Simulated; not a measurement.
# Eu2Ru2, LDA: a self-consistent calculation at fixed positions

Program: an electronic-structure code (development build), plane waves with its own PAW datasets. The cell is disordered. It was generated, and needn't be a real material.

## Input

Lengths are in Å, energies in eV and positions fractional. Keys for the starting density, mixing and convergence are left out.

```yaml
crystal:
  lattice:
    - [4.407378, -0.216299, -1.036826]
    - [1.048802, 5.217898, 1.001497]
    - [0.781811, 0.219106, 4.342947]
  atoms:
    - { symbol: Eu, position: [0.714338, 0.863866, 0.464986], spin: 7.0 }
    - { symbol: Eu, position: [0.180885, 0.013899, 0.929362], spin: 7.0 }
    - { symbol: Ru, position: [0.276306, 0.404743, 0.345096], spin: 2.0 }
    - { symbol: Ru, position: [0.636692, 0.368258, 0.90069], spin: 2.0 }
kpoints:
  mp_grid: { grid: [4, 4, 4], shift: [0.0, 0.5, 0.0] }
magnetization:
  spin_polarized: true
scf:
  occupations: { method: gaussian, width: 0.1671 }
  lower_state_search: "off"
hamiltonian:
  pseudopotentials: { kind: paw }
  xc: lda
basis:
  ecutwfc: 420
```

## Result

- Free energy: -28644.7270 eV per cell, -7161.1817 eV per atom (its zero depends on the PAW datasets)
- Energy extrapolated to zero smearing: -28644.6773 eV per cell
- Valence electrons: 66
- k-points at the start of the run: 32
- Spin: collinear
- Total spin moment of the cell: about 12.8 μB

Electrons near each atom are the smooth valence density's integral over a sphere (radii in Å: Eu 1.40, Ru 1.40). The spheres may overlap, only waves up to 11 Å⁻¹ are summed, and the values aren't ionic charges. The spin moments are the program's own, from other spheres that don't overlap.

| Atom | Electrons | Spin moment, μB |
|---|---|---|
| Eu 1 | 14.86 | 6.71 |
| Eu 2 | 14.94 | 6.65 |
| Ru 3 | 14.81 | -0.60 |
| Ru 4 | 14.89 | -0.57 |

Long-wave Fourier components of the smooth valence density, as its integral over the cell times exp(-iG·r), in electrons:

| h k l | d, Å | Re | Im |
|---|---|---|---|
| 0 1 0 | 5.187 | 2.32 | -8.44 |
| 1 0 0 | 4.494 | -7.85 | -2.03 |
| 0 0 1 | 4.246 | 2.18 | -0.38 |
| 0 1 1 | 3.834 | 4.02 | -6.12 |
| 1 1 0 | 3.616 | 0.42 | 4.58 |
| 1 0 -1 | 3.226 | 8.36 | -6.03 |
| 1 -1 0 | 3.212 | 17.0 | -3.41 |
| 1 0 1 | 2.963 | -4.59 | -5.99 |
| 1 1 1 | 2.933 | 33.0 | -5.47 |
| 0 1 -1 | 2.920 | 0.11 | -15.7 |
| 1 -1 -1 | 2.901 | -21.8 | -20.9 |
| 1 1 -1 | 2.602 | 7.95 | -26.0 |
| 0 2 0 | 2.593 | 9.33 | 22.5 |
| 0 2 1 | 2.541 | 10.1 | -6.01 |

This state isn't known to be the ground state.
